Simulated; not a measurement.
# NiTi, r2SCAN: a self-consistent calculation at fixed positions

Program: an electronic-structure code (development build), plane waves with its own PAW datasets. The cell is a known structure type with other elements put in, at an estimated volume. It was generated, and needn't be a real material.

## Input

Lengths are in Å, energies in eV and positions fractional. Keys for the starting density, mixing and convergence are left out.

```yaml
crystal:
  lattice:
    - [2.919413, 0.0, 0.0]
    - [0.0, 2.919413, 0.0]
    - [0.0, 0.0, 2.919413]
  atoms:
    - { symbol: Ni, position: [0.0, 0.0, 0.0] }
    - { symbol: Ti, position: [0.5, 0.5, 0.5] }
kpoints:
  mp_grid: { grid: [6, 6, 6], shift: [0.5, 0.5, 0.5] }
magnetization:
  spin_polarized: false
scf:
  occupations: { method: fermi_dirac }
  lower_state_search: "off"
hamiltonian:
  pseudopotentials: { kind: paw }
  xc: r2scan
basis:
  ecutwfc: 500
```

## Result

- Free energy: -8350.3167 eV per cell, -4175.1584 eV per atom (its zero depends on the PAW datasets)
- Energy extrapolated to zero smearing: -8350.2864 eV per cell
- Valence electrons: 30
- k-points at the start of the run: 10
- Spin: not polarised

Electrons near each atom are the smooth valence density's integral over a sphere (radii in Å: Ni 1.38, Ti 1.40). The spheres may overlap, only waves up to 11 Å⁻¹ are summed, and the values aren't ionic charges.

| Atom | Electrons |
|---|---|
| Ni 1 | 18.14 |
| Ti 2 | 11.36 |

Long-wave Fourier components of the smooth valence density, as its integral over the cell times exp(-iG·r), in electrons:

| h k l | d, Å | Re | Im |
|---|---|---|---|
| 0 0 1 | 2.919 | 6.36 | 0.00 |
| 0 1 0 | 2.919 | 6.36 | 0.00 |
| 1 0 0 | 2.919 | 6.36 | 0.00 |
| 0 1 1 | 2.064 | 15.7 | 0.00 |
| 0 1 -1 | 2.064 | 15.7 | 0.00 |
| 1 0 1 | 2.064 | 15.7 | 0.00 |
| 1 0 -1 | 2.064 | 15.7 | 0.00 |
| 1 1 0 | 2.064 | 15.7 | 0.00 |
| 1 -1 0 | 2.064 | 15.7 | 0.00 |
| 1 1 1 | 1.685 | 5.10 | 0.00 |
| 1 1 -1 | 1.685 | 5.10 | 0.00 |
| 1 -1 1 | 1.685 | 5.10 | 0.00 |
| 1 -1 -1 | 1.685 | 5.10 | 0.00 |
| 0 0 2 | 1.460 | 10.3 | 0.00 |

This state isn't known to be the ground state.
